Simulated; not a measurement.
# La2H4, PBE: a self-consistent calculation at fixed positions

Program: an electronic-structure code (development build), plane waves with its own PAW datasets. The cell is strained, with displaced atoms. It was generated, and needn't be a real material.

## Input

Lengths are in Å, energies in eV and positions fractional. Keys for the starting density, mixing and convergence are left out.

```yaml
crystal:
  lattice:
    - [-2.793297, 0.019774, 2.838172]
    - [2.673975, -0.024229, 2.71885]
    - [-0.044003, 5.719016, -0.004455]
  atoms:
    - { symbol: La, position: [0.993179, 0.979288, 0.04234] }
    - { symbol: La, position: [0.524004, 0.506777, 0.463097] }
    - { symbol: H, position: [0.956311, 0.467511, 0.230413] }
    - { symbol: H, position: [0.505611, 0.049919, 0.746774] }
    - { symbol: H, position: [0.000691, 0.553912, 0.730828] }
    - { symbol: H, position: [0.446803, 0.015428, 0.275244] }
kpoints:
  mp_grid: { grid: [5, 5, 3], shift: [0.5, 0.0, 0.0] }
magnetization:
  spin_polarized: false
scf:
  occupations: { method: fermi_dirac }
  lower_state_search: "off"
hamiltonian:
  pseudopotentials: { kind: paw }
  xc: pbe
basis:
  ecutwfc: 420
```

## Result

- Free energy: -12566.3644 eV per cell, -2094.3941 eV per atom (its zero depends on the PAW datasets)
- Energy extrapolated to zero smearing: -12566.3334 eV per cell
- Valence electrons: 26
- k-points at the start of the run: 38
- Spin: not polarised

Electrons near each atom are the smooth valence density's integral over a sphere (radii in Å: La 1.40, H 0.66). The spheres may overlap, only waves up to 11 Å⁻¹ are summed, and the values aren't ionic charges.

| Atom | Electrons |
|---|---|
| La 1 | 8.25 |
| La 2 | 8.26 |
| H 3 | 0.74 |
| H 4 | 0.64 |
| H 5 | 0.64 |
| H 6 | 0.73 |

Long-wave Fourier components of the smooth valence density, as its integral over the cell times exp(-iG·r), in electrons:

| h k l | d, Å | Re | Im |
|---|---|---|---|
| 0 0 1 | 5.718 | -0.25 | -3.89 |
| 1 0 0 | 3.982 | 0.06 | 1.14 |
| 0 1 0 | 3.813 | -0.04 | 0.73 |
| 1 0 1 | 3.283 | 9.12 | -0.57 |
| 1 0 -1 | 3.252 | 8.70 | -0.21 |
| 0 1 -1 | 3.191 | 8.38 | 0.45 |
| 0 1 1 | 3.154 | 8.09 | 0.19 |
| 0 0 2 | 2.859 | 3.58 | -0.40 |
| 1 1 0 | 2.776 | 4.19 | -0.10 |
| 1 -1 0 | 2.732 | 4.05 | -1.48 |
| 1 1 -1 | 2.500 | 1.03 | 2.29 |
| 1 1 1 | 2.496 | -0.81 | -0.39 |
| 1 -1 1 | 2.480 | 0.01 | -1.20 |
| 1 -1 -1 | 2.450 | 0.15 | 1.38 |

This state isn't known to be the ground state.
